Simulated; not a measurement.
# Na2S4Sb2, PBE: a self-consistent calculation at fixed positions

Program: an electronic-structure code (development build), plane waves with its own PAW datasets. The cell is strained, with displaced atoms. It was generated, and needn't be a real material.

## Input

Lengths are in Å, energies in eV and positions fractional. Keys for the starting density, mixing and convergence are left out.

```yaml
crystal:
  lattice:
    - [5.920658, 0.05376, -0.060837]
    - [0.0465, 5.79596, 0.083304]
    - [-2.847594, -2.656675, 5.572152]
  atoms:
    - { symbol: Na, position: [0.368908, 0.591277, 0.711335] }
    - { symbol: Na, position: [0.584681, 0.348621, 0.226238] }
    - { symbol: S, position: [0.322625, 0.157787, 0.75697] }
    - { symbol: S, position: [0.71243, 0.916409, 0.287512] }
    - { symbol: Sb, position: [0.135252, 0.91832, 0.271679] }
    - { symbol: Sb, position: [0.921265, 0.108857, 0.77965] }
    - { symbol: S, position: [0.127345, 0.265388, 0.251472] }
    - { symbol: S, position: [0.896663, 0.652279, 0.761752] }
kpoints:
  mp_grid: { grid: [4, 4, 3], shift: [0.5, 0.0, 0.0] }
magnetization:
  spin_polarized: false
scf:
  occupations: { method: cold, width: 0.1103 }
  lower_state_search: "off"
hamiltonian:
  pseudopotentials: { kind: paw }
  xc: pbe
basis:
  ecutwfc: 420
```

## Result

- Free energy: -19553.8011 eV per cell, -2444.2251 eV per atom (its zero depends on the PAW datasets)
- Energy extrapolated to zero smearing: -19553.8011 eV per cell
- Valence electrons: 72
- k-points at the start of the run: 24
- Spin: not polarised

Electrons near each atom are the smooth valence density's integral over a sphere (radii in Å: Na 1.40, S 1.32, Sb 1.40). The spheres may overlap, only waves up to 11 Å⁻¹ are summed, and the values aren't ionic charges.

| Atom | Electrons |
|---|---|
| Na 1 | 8.28 |
| Na 2 | 8.30 |
| S 3 | 5.36 |
| S 4 | 5.28 |
| Sb 5 | 13.32 |
| Sb 6 | 12.94 |
| S 7 | 5.71 |
| S 8 | 5.24 |

Long-wave Fourier components of the smooth valence density, as the integral over the cell of the density times exp(-iG·r), in electrons:

| h k l | d, Å | Re | Im |
|---|---|---|---|
| 0 0 1 | 5.580 | -0.72 | -0.13 |
| 0 1 0 | 5.272 | 12.2 | -6.16 |
| 1 0 0 | 5.259 | 10.3 | -5.26 |
| 1 0 -1 | 5.201 | 4.16 | -0.30 |
| 0 1 -1 | 5.010 | -0.42 | 2.14 |
| 1 1 -1 | 4.171 | 0.83 | 0.99 |
| 1 -1 0 | 4.104 | 14.1 | -1.23 |
| 1 1 0 | 3.432 | 20.8 | 0.48 |
| 1 -1 -1 | 3.363 | 20.3 | -1.88 |
| 1 1 -2 | 3.257 | -20.9 | 0.72 |
| 1 -1 1 | 3.253 | -20.2 | 0.17 |
| 0 1 1 | 3.221 | 0.15 | -8.63 |
| 1 0 1 | 3.169 | -0.29 | 5.72 |
| 1 0 -2 | 3.131 | -3.69 | -4.19 |

This state isn't known to be the ground state.
